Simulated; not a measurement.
# Co5Tb, a composed functional: a self-consistent calculation at fixed positions

Program: an electronic-structure code (development build), plane waves with its own PAW datasets. The cell is strained, with displaced atoms. It was generated, and needn't be a real material.

## Input

Lengths are in Å, energies in eV and positions fractional. Keys for the starting density, mixing and convergence are left out.

```yaml
crystal:
  lattice:
    - [4.911706, -0.058895, 0.060931]
    - [-2.506858, 4.151311, 0.032047]
    - [0.049045, 0.058102, 3.860835]
  atoms:
    - { symbol: Co, position: [0.322306, 0.669162, 0.007213] }
    - { symbol: Co, position: [0.665524, 0.326204, 0.000938] }
    - { symbol: Co, position: [0.499222, 0.008744, 0.49812] }
    - { symbol: Co, position: [0.492441, 0.483258, 0.503021] }
    - { symbol: Co, position: [0.992661, 0.496851, 0.511824] }
    - { symbol: Tb, position: [0.999783, 0.997433, 0.00256] }
kpoints:
  mp_grid: { grid: [4, 5, 5], shift: [0.0, 0.0, 0.5] }
magnetization:
  spin_polarized: false
scf:
  occupations: { method: cold, width: 0.0439 }
  lower_state_search: "off"
hamiltonian:
  pseudopotentials: { kind: paw }
  xc:
    exchange: { pbe: { weight: 1.0, kappa: 1.0, mu: 0.2085 } }
    correlation: lda
basis:
  ecutwfc: 420
```

## Result

- Free energy: -35767.3418 eV per cell, -5961.2236 eV per atom (its zero depends on the PAW datasets)
- Energy extrapolated to zero smearing: -35767.3415 eV per cell
- Valence electrons: 104
- k-points at the start of the run: 51
- Spin: not polarised

Electrons near each atom are the smooth valence density's integral over a sphere (radii in Å: Co 1.39, Tb 1.40). The spheres may overlap, only waves up to 11 Å⁻¹ are summed, and the values aren't ionic charges.

| Atom | Electrons |
|---|---|
| Co 1 | 17.04 |
| Co 2 | 17.14 |
| Co 3 | 17.15 |
| Co 4 | 17.03 |
| Co 5 | 17.11 |
| Tb 6 | 17.07 |

Long-wave Fourier components of the smooth valence density, as its integral over the cell times exp(-iG·r), in electrons:

| h k l | d, Å | Re | Im |
|---|---|---|---|
| 1 -1 0 | 4.264 | -16.1 | -2.69 |
| 1 0 0 | 4.172 | -13.7 | -0.60 |
| 0 1 0 | 4.120 | -13.7 | -2.56 |
| 0 0 1 | 3.859 | -0.23 | 0.20 |
| 1 0 1 | 2.887 | 11.6 | 0.58 |
| 1 -1 1 | 2.870 | 10.4 | 0.93 |
| 0 1 1 | 2.860 | 12.2 | 1.05 |
| 1 -1 -1 | 2.852 | 9.45 | 1.64 |
| 1 0 -1 | 2.781 | 12.1 | -1.26 |
| 0 1 -1 | 2.774 | 11.0 | 3.33 |
| 2 -1 0 | 2.455 | 20.7 | 1.29 |
| 1 -2 0 | 2.423 | 20.8 | 0.51 |
| 1 1 0 | 2.372 | 20.2 | 2.82 |
| 2 -2 0 | 2.132 | 30.6 | -0.06 |

A later search on this cell and these settings reached a state 1.3 meV per atom lower, so the state above isn't the ground state.
